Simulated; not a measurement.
# Bi4Cl4Se4Hg, a composed functional: a self-consistent calculation at fixed positions

Program: an electronic-structure code (development build), plane waves with its own PAW datasets. The cell is a crystal's, with a point defect. It was generated, and needn't be a real material.

## Input

Lengths are in Å, energies in eV and positions fractional. Keys for the starting density, mixing and convergence are left out.

```yaml
crystal:
  lattice:
    - [8.042897, 0.023974, 0.007876]
    - [0.03073, 10.454247, 0.073005]
    - [0.004091, 0.029587, 4.199723]
  atoms:
    - { symbol: Bi, position: [0.132507, 0.158305, 0.23431] }
    - { symbol: Bi, position: [0.864009, 0.867371, 0.819803] }
    - { symbol: Bi, position: [0.654269, 0.388754, 0.181677] }
    - { symbol: Bi, position: [0.344252, 0.63311, 0.797182] }
    - { symbol: Cl, position: [0.524533, 0.796921, 0.259452] }
    - { symbol: Cl, position: [0.506263, 0.193927, 0.738716] }
    - { symbol: Cl, position: [0.047861, 0.721821, 0.238173] }
    - { symbol: Cl, position: [0.022581, 0.253654, 0.782762] }
    - { symbol: Se, position: [0.761818, 0.050533, 0.228917] }
    - { symbol: Se, position: [0.226638, 0.949082, 0.797552] }
    - { symbol: Se, position: [0.311925, 0.46259, 0.239044] }
    - { symbol: Se, position: [0.763223, 0.534271, 0.751345] }
    - { symbol: Hg, position: [0.044972, 0.54575, 0.813721] }
kpoints:
  mp_grid: { grid: [3, 2, 4], shift: [0.5, 0.0, 0.0] }
magnetization:
  spin_polarized: false
scf:
  occupations: { method: fermi_dirac, width: 0.0108 }
  lower_state_search: "off"
hamiltonian:
  pseudopotentials: { kind: paw }
  xc:
    exchange: { pbe: { weight: 1.0, kappa: 1.008, mu: 0.1399 } }
    correlation: { pbe: { weight: 1.0, beta: 0.048 } }
basis:
  ecutwfc: 420
```

## Result

- Free energy: -88786.1930 eV per cell, -6829.7072 eV per atom (its zero depends on the PAW datasets)
- Energy extrapolated to zero smearing: -88786.1930 eV per cell
- Valence electrons: 172
- k-points at the start of the run: 14
- Spin: not polarised

Electrons near each atom are the smooth valence density's integral over a sphere (radii in Å: Bi 1.40, Cl 1.28, Se 1.40, Hg 1.40). The spheres may overlap, only waves up to 11 Å⁻¹ are summed, and the values aren't ionic charges.

| Atom | Electrons |
|---|---|
| Bi 1 | 12.71 |
| Bi 2 | 12.60 |
| Bi 3 | 12.71 |
| Bi 4 | 12.80 |
| Cl 5 | 6.12 |
| Cl 6 | 6.10 |
| Cl 7 | 6.24 |
| Cl 8 | 6.37 |
| Se 9 | 14.80 |
| Se 10 | 14.78 |
| Se 11 | 15.02 |
| Se 12 | 15.30 |
| Hg 13 | 18.91 |

Long-wave Fourier components of the smooth valence density, as its integral over the cell times exp(-iG·r), in electrons:

| h k l | d, Å | Re | Im |
|---|---|---|---|
| 0 1 0 | 10.453 | -19.1 | 5.25 |
| 1 0 0 | 8.043 | 18.9 | -5.46 |
| 1 1 0 | 6.393 | 10.3 | 9.64 |
| 1 -1 0 | 6.356 | 2.10 | 0.07 |
| 0 2 0 | 5.227 | 36.7 | -10.0 |
| 1 2 0 | 4.394 | -2.91 | -7.41 |
| 1 -2 0 | 4.371 | 15.4 | 14.4 |
| 0 0 1 | 4.199 | 25.9 | 13.4 |
| 2 0 0 | 4.021 | -25.3 | -4.95 |
| 0 1 1 | 3.916 | -30.0 | -8.30 |
| 0 1 -1 | 3.878 | 23.0 | 14.9 |
| 2 1 0 | 3.761 | -27.9 | -0.84 |
| 2 -1 0 | 3.746 | 11.1 | -4.13 |
| 1 0 1 | 3.725 | 12.0 | 17.3 |

This state isn't known to be the ground state.
